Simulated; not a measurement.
# FOs, PBE: a self-consistent calculation at fixed positions

Program: an electronic-structure code (development build), plane waves with its own PAW datasets. The cell is a known structure type with other elements put in, then strained and with its atoms displaced. It was generated, and needn't be a real material.

## Input

Lengths are in Å, energies in eV and positions fractional. Keys for the starting density, mixing and convergence are left out.

```yaml
crystal:
  lattice:
    - [2.806119, -0.061608, -0.077677]
    - [-0.061608, 2.878654, 0.053529]
    - [-0.077677, 0.053529, 2.883167]
  atoms:
    - { symbol: F, position: [0.481349, 0.485772, 0.456274] }
    - { symbol: Os, position: [0.002241, 0.022983, 0.019228] }
kpoints:
  mp_grid: { grid: [6, 6, 6], shift: [0.0, 0.5, 0.5] }
magnetization:
  spin_polarized: false
scf:
  occupations: { method: fermi_dirac }
  lower_state_search: "off"
hamiltonian:
  pseudopotentials: { kind: paw }
  xc: pbe
basis:
  ecutwfc: 420
```

## Result

- Free energy: -12187.4025 eV per cell, -6093.7012 eV per atom (its zero depends on the PAW datasets)
- Energy extrapolated to zero smearing: -12187.3517 eV per cell
- Valence electrons: 23
- k-points at the start of the run: 108
- Spin: not polarised

Electrons near each atom are the smooth valence density's integral over a sphere (radii in Å: F 0.96, Os 1.40). The spheres may overlap, only waves up to 11 Å⁻¹ are summed, and the values aren't ionic charges.

| Atom | Electrons |
|---|---|
| F 1 | 6.68 |
| Os 2 | 14.59 |

Long-wave Fourier components of the smooth valence density, as its integral over the cell times exp(-iG·r), in electrons:

| h k l | d, Å | Re | Im |
|---|---|---|---|
| 0 0 1 | 2.878 | 3.57 | -2.40 |
| 0 1 0 | 2.875 | 3.36 | -1.68 |
| 1 0 0 | 2.801 | 3.30 | -0.71 |
| 0 1 1 | 2.071 | 9.08 | 0.00 |
| 1 0 -1 | 2.063 | 9.36 | -0.05 |
| 1 -1 0 | 2.050 | 9.33 | 0.81 |
| 0 1 -1 | 1.999 | 9.02 | -0.84 |
| 1 1 0 | 1.966 | 8.76 | -0.01 |
| 1 0 1 | 1.956 | 8.50 | 0.77 |
| 1 -1 -1 | 1.723 | 0.41 | 1.77 |
| 1 1 -1 | 1.633 | 0.23 | 0.08 |
| 1 -1 1 | 1.621 | 0.34 | -0.90 |
| 1 1 1 | 1.613 | 0.39 | -2.31 |
| 0 0 2 | 1.439 | 4.39 | 0.73 |

This state isn't known to be the ground state.
